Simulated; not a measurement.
# Cr4V2C4, r2SCAN: a self-consistent calculation at fixed positions

Program: an electronic-structure code (development build), plane waves with its own PAW datasets. The cell is strained, with displaced atoms. It was generated, and needn't be a real material.

## Input

Lengths are in Å, energies in eV and positions fractional. Keys for the starting density, mixing and convergence are left out.

```yaml
crystal:
  lattice:
    - [2.851979, -0.02634, 0.042089]
    - [1.468831, -4.734073, -0.058605]
    - [-0.103216, -0.120091, -7.334382]
  atoms:
    - { symbol: Cr, position: [0.124583, 0.714992, 0.931135] }
    - { symbol: Cr, position: [0.831036, 0.282704, 0.438036] }
    - { symbol: Cr, position: [0.875166, 0.274498, 0.071752] }
    - { symbol: Cr, position: [0.163273, 0.683701, 0.569438] }
    - { symbol: V, position: [0.429595, 0.177347, 0.743352] }
    - { symbol: V, position: [0.579077, 0.828599, 0.250483] }
    - { symbol: C, position: [0.752695, 0.485785, 0.756256] }
    - { symbol: C, position: [0.25355, 0.493442, 0.253828] }
    - { symbol: C, position: [0.529437, 0.984897, 0.991989] }
    - { symbol: C, position: [0.502329, 0.997232, 0.50953] }
kpoints:
  mp_grid: { grid: [7, 4, 3], shift: [0.0, 0.0, 0.5] }
magnetization:
  spin_polarized: false
scf:
  occupations: { method: fermi_dirac }
  lower_state_search: "off"
hamiltonian:
  pseudopotentials: { kind: paw }
  xc: r2scan
basis:
  ecutwfc: 500
```

## Result

- Free energy: -20371.7855 eV per cell, -2037.1785 eV per atom (its zero depends on the PAW datasets)
- Energy extrapolated to zero smearing: -20371.6511 eV per cell
- Valence electrons: 98
- k-points at the start of the run: 43
- Spin: not polarised

Electrons near each atom are the smooth valence density's integral over a sphere (radii in Å: Cr 1.40, V 1.40, C 1.06). The spheres may overlap, only waves up to 11 Å⁻¹ are summed, and the values aren't ionic charges.

| Atom | Electrons |
|---|---|
| Cr 1 | 14.04 |
| Cr 2 | 14.08 |
| Cr 3 | 13.83 |
| Cr 4 | 13.94 |
| V 5 | 13.10 |
| V 6 | 12.76 |
| C 7 | 3.88 |
| C 8 | 3.79 |
| C 9 | 4.17 |
| C 10 | 4.11 |

Long-wave Fourier components of the smooth valence density, as its integral over the cell times exp(-iG·r), in electrons:

| h k l | d, Å | Re | Im |
|---|---|---|---|
| 0 0 1 | 7.329 | -0.80 | 0.75 |
| 0 1 0 | 4.718 | -1.68 | -1.15 |
| 0 1 1 | 4.029 | 2.39 | 0.09 |
| 0 1 -1 | 3.908 | 1.97 | 2.68 |
| 0 0 2 | 3.664 | 8.71 | -1.38 |
| 0 1 2 | 2.942 | -6.17 | 0.38 |
| 0 1 -2 | 2.848 | -2.49 | -0.65 |
| 1 1 0 | 2.743 | 4.83 | 2.60 |
| 1 0 0 | 2.715 | 3.20 | 1.00 |
| 1 1 -1 | 2.585 | 14.3 | -0.60 |
| 1 0 -1 | 2.577 | -10.2 | 0.43 |
| 1 1 1 | 2.554 | -17.0 | -1.23 |
| 1 0 1 | 2.515 | 16.7 | 0.09 |
| 0 0 3 | 2.443 | -0.42 | 0.92 |

This state isn't known to be the ground state.
